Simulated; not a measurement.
# Sn4Cu4Er2, a composed functional: a self-consistent calculation at fixed positions

Program: an electronic-structure code (development build), plane waves with its own PAW datasets. The cell is a known structure type with other elements put in, then strained and with its atoms displaced. It was generated, and needn't be a real material.

## Input

Lengths are in Å, energies in eV and positions fractional. Keys for the starting density, mixing and convergence are left out.

```yaml
crystal:
  lattice:
    - [4.307725, 0.124645, 0.03187]
    - [0.124645, 4.418916, -0.06945]
    - [0.075027, -0.163497, 10.354754]
  atoms:
    - { symbol: Sn, position: [0.008641, 0.491461, 0.87069] }
    - { symbol: Sn, position: [0.512836, 0.971164, 0.128129] }
    - { symbol: Cu, position: [0.999608, 0.4927, 0.632695] }
    - { symbol: Cu, position: [0.504652, 0.004059, 0.365777] }
    - { symbol: Er, position: [0.999609, 0.522399, 0.236374] }
    - { symbol: Er, position: [0.513423, 0.989295, 0.756492] }
    - { symbol: Sn, position: [0.02235, 0.981225, 0.503245] }
    - { symbol: Sn, position: [0.516003, 0.500722, 0.502487] }
    - { symbol: Cu, position: [0.013528, 0.016999, 0.003086] }
    - { symbol: Cu, position: [0.519384, 0.492881, 0.004904] }
kpoints:
  mp_grid: { grid: [4, 4, 2], shift: [0.5, 0.0, 0.0] }
magnetization:
  spin_polarized: false
scf:
  occupations: { method: fermi_dirac }
  lower_state_search: "off"
hamiltonian:
  pseudopotentials: { kind: paw }
  xc: { exchange: { slater: 0.62, pbe: 0.38 }, correlation: pbe }
basis:
  ecutwfc: 420
```

## Result

- Free energy: -73646.6666 eV per cell, -7364.6667 eV per atom (its zero depends on the PAW datasets)
- Energy extrapolated to zero smearing: -73646.0746 eV per cell
- Valence electrons: 176
- k-points at the start of the run: 16
- Spin: not polarised

Electrons near each atom are the smooth valence density's integral over a sphere (radii in Å: Sn 1.40, Cu 1.40, Er 1.40). The spheres may overlap, only waves up to 11 Å⁻¹ are summed, and the values aren't ionic charges.

| Atom | Electrons |
|---|---|
| Sn 1 | 12.53 |
| Sn 2 | 12.59 |
| Cu 3 | 18.87 |
| Cu 4 | 18.81 |
| Er 5 | 19.93 |
| Er 6 | 19.90 |
| Sn 7 | 12.48 |
| Sn 8 | 12.48 |
| Cu 9 | 18.70 |
| Cu 10 | 18.72 |

Long-wave Fourier components of the smooth valence density, as its integral over the cell times exp(-iG·r), in electrons:

| h k l | d, Å | Re | Im |
|---|---|---|---|
| 0 0 1 | 10.350 | 6.77 | -0.45 |
| 0 0 2 | 5.175 | 15.4 | -4.26 |
| 0 1 0 | 4.412 | -0.16 | 2.61 |
| 1 0 0 | 4.302 | 0.10 | 2.52 |
| 0 1 -1 | 4.106 | -3.85 | 2.91 |
| 0 1 1 | 4.012 | 2.41 | -6.45 |
| 1 0 1 | 3.995 | 0.69 | 6.00 |
| 1 0 -1 | 3.950 | 0.74 | -4.21 |
| 0 0 3 | 3.450 | 17.9 | -1.55 |
| 0 1 -2 | 3.412 | -2.62 | -21.2 |
| 1 0 2 | 3.334 | 1.06 | -17.4 |
| 0 1 2 | 3.305 | 1.43 | 12.5 |
| 1 0 -2 | 3.283 | -0.43 | 15.0 |
| 1 1 0 | 3.172 | -30.1 | -3.53 |

This state isn't known to be the ground state.
